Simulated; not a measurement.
# Y4F4S4, r2SCAN: a self-consistent calculation at fixed positions

Program: an electronic-structure code (development build), plane waves with its own PAW datasets. The cell is a slab in vacuum. It was generated, and needn't be a real material.

## Input

Lengths are in Å, energies in eV and positions fractional. Keys for the starting density, mixing and convergence are left out.

```yaml
crystal:
  lattice:
    - [16.273212, 0.0, 0.0]
    - [-0.006105, -3.875066, 0.0]
    - [0.0, 0.0, 19.32785609]
  atoms:
    - { symbol: "Y", position: [0.996953, 0.921033, 0.44378709] }
    - { symbol: "Y", position: [0.501151, 0.932403, 0.44233587] }
    - { symbol: F, position: [0.258412, 0.919078, 0.44531752] }
    - { symbol: F, position: [0.74452, 0.903983, 0.43977977] }
    - { symbol: "Y", position: [0.253085, 0.466455, 0.49033188] }
    - { symbol: "Y", position: [0.754371, 0.890263, 0.55825864] }
    - { symbol: F, position: [0.752541, 0.422313, 0.50033406] }
    - { symbol: F, position: [0.256345, 0.907696, 0.5528667] }
    - { symbol: S, position: [0.079987, 0.429499, 0.49778917] }
    - { symbol: S, position: [0.578322, 0.932952, 0.56022024] }
    - { symbol: S, position: [0.419308, 0.443692, 0.4999667] }
    - { symbol: S, position: [0.916835, 0.895729, 0.55159847] }
kpoints:
  mp_grid: { grid: [2, 5, 1], shift: [0.5, 0.0, 0.0] }
magnetization:
  spin_polarized: false
scf:
  occupations: { method: fermi_dirac, width: 0.0281 }
  lower_state_search: "off"
hamiltonian:
  pseudopotentials: { kind: paw }
  xc: r2scan
efield:
  axis: 3
  dipole_correction: true
  amplitude: -0.162
basis:
  ecutwfc: 500
```

## Result

- Free energy: -22314.8921 eV per cell, -1859.5743 eV per atom (its zero depends on the PAW datasets)
- Energy extrapolated to zero smearing: -22314.8851 eV per cell
- Valence electrons: 96
- k-points at the start of the run: 5
- Spin: not polarised

Electrons near each atom are the smooth valence density's integral over a sphere (radii in Å: Y 1.40, F 0.96, S 1.32). The spheres may overlap, only waves up to 11 Å⁻¹ are summed, and the values aren't ionic charges.

| Atom | Electrons |
|---|---|
| Y 1 | 8.96 |
| Y 2 | 8.87 |
| F 3 | 6.83 |
| F 4 | 6.68 |
| Y 5 | 9.02 |
| Y 6 | 8.80 |
| F 7 | 6.72 |
| F 8 | 6.77 |
| S 9 | 5.37 |
| S 10 | 5.21 |
| S 11 | 5.38 |
| S 12 | 5.35 |

Long-wave Fourier components of the smooth valence density, as its integral over the cell times exp(-iG·r), in electrons:

| h k l | d, Å | Re | Im |
|---|---|---|---|
| 0 0 1 | 19.328 | -90.4 | -2.67 |
| 1 0 0 | 16.273 | -0.82 | 0.36 |
| 1 0 1 | 12.448 | -2.84 | 0.25 |
| 1 0 -1 | 12.448 | 4.07 | 0.32 |
| 0 0 2 | 9.664 | 75.2 | 5.00 |
| 1 0 2 | 8.309 | 5.95 | -1.93 |
| 1 0 -2 | 8.309 | -6.16 | -2.01 |
| 2 0 0 | 8.137 | -15.8 | 2.30 |
| 2 0 1 | 7.499 | 15.4 | -6.29 |
| 2 0 -1 | 7.499 | 15.5 | 1.74 |
| 0 0 3 | 6.443 | -53.9 | -6.75 |
| 2 0 2 | 6.224 | -14.2 | 9.32 |
| 2 0 -2 | 6.224 | -14.6 | -4.99 |
| 1 0 3 | 5.990 | -7.81 | 4.03 |

This state isn't known to be the ground state.
